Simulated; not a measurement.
# Ni4Pr4Sn4, PBE: a self-consistent calculation at fixed positions

Program: an electronic-structure code (development build), plane waves with its own PAW datasets. The cell is a known structure type with other elements put in, then strained and with its atoms displaced. It was generated, and needn't be a real material.

## Input

Lengths are in Å, energies in eV and positions fractional. Keys for the starting density, mixing and convergence are left out.

```yaml
crystal:
  lattice:
    - [7.180904, -0.03399, -0.003647]
    - [-0.02127, 4.492491, 0.010421]
    - [-0.003923, 0.017914, 7.732225]
  atoms:
    - { symbol: Ni, position: [0.205882, 0.246673, 0.09895] }
    - { symbol: Ni, position: [0.302927, 0.764194, 0.602526] }
    - { symbol: Ni, position: [0.698756, 0.23807, 0.405971] }
    - { symbol: Ni, position: [0.801087, 0.759868, 0.937039] }
    - { symbol: Pr, position: [0.009578, 0.255344, 0.695271] }
    - { symbol: Pr, position: [0.528045, 0.734711, 0.201815] }
    - { symbol: Pr, position: [0.508254, 0.244616, 0.825894] }
    - { symbol: Pr, position: [0.021302, 0.738249, 0.286024] }
    - { symbol: Sn, position: [0.292786, 0.242436, 0.427644] }
    - { symbol: Sn, position: [0.218598, 0.732039, 0.914955] }
    - { symbol: Sn, position: [0.804245, 0.278543, 0.098564] }
    - { symbol: Sn, position: [0.718476, 0.764167, 0.596384] }
kpoints:
  mp_grid: { grid: [3, 4, 3], shift: [0.0, 0.5, 0.5] }
magnetization:
  spin_polarized: false
scf:
  occupations: { method: fermi_dirac }
  lower_state_search: "off"
hamiltonian:
  pseudopotentials: { kind: paw }
  xc: pbe
basis:
  ecutwfc: 420
```

## Result

- Free energy: -75198.4030 eV per cell, -6266.5336 eV per atom (its zero depends on the PAW datasets)
- Energy extrapolated to zero smearing: -75197.6265 eV per cell
- Valence electrons: 180
- k-points at the start of the run: 18
- Spin: not polarised

Electrons near each atom are the smooth valence density's integral over a sphere (radii in Å: Ni 1.38, Pr 1.40, Sn 1.40). The spheres may overlap, only waves up to 11 Å⁻¹ are summed, and the values aren't ionic charges.

| Atom | Electrons |
|---|---|
| Ni 1 | 17.61 |
| Ni 2 | 17.63 |
| Ni 3 | 17.61 |
| Ni 4 | 17.66 |
| Pr 5 | 10.50 |
| Pr 6 | 10.52 |
| Pr 7 | 10.50 |
| Pr 8 | 10.51 |
| Sn 9 | 12.52 |
| Sn 10 | 12.55 |
| Sn 11 | 12.63 |
| Sn 12 | 12.45 |

Long-wave Fourier components of the smooth valence density, as its integral over the cell times exp(-iG·r), in electrons:

| h k l | d, Å | Re | Im |
|---|---|---|---|
| 0 0 1 | 7.732 | 3.43 | -3.01 |
| 1 0 0 | 7.181 | 0.01 | -0.07 |
| 1 0 -1 | 5.264 | 10.0 | 3.77 |
| 1 0 1 | 5.259 | 18.0 | 0.31 |
| 0 1 0 | 4.492 | 0.76 | -0.01 |
| 0 1 1 | 3.892 | -28.7 | 5.46 |
| 0 1 -1 | 3.877 | 20.0 | 0.72 |
| 0 0 2 | 3.866 | 19.7 | -5.92 |
| 1 -1 0 | 3.825 | -0.78 | 0.29 |
| 1 1 0 | 3.792 | -2.92 | 0.11 |
| 2 0 0 | 3.590 | -53.3 | -1.09 |
| 1 -1 -1 | 3.434 | 20.2 | 1.09 |
| 1 -1 1 | 3.422 | 15.0 | -3.56 |
| 1 1 1 | 3.409 | -16.0 | 2.77 |

This state isn't known to be the ground state.
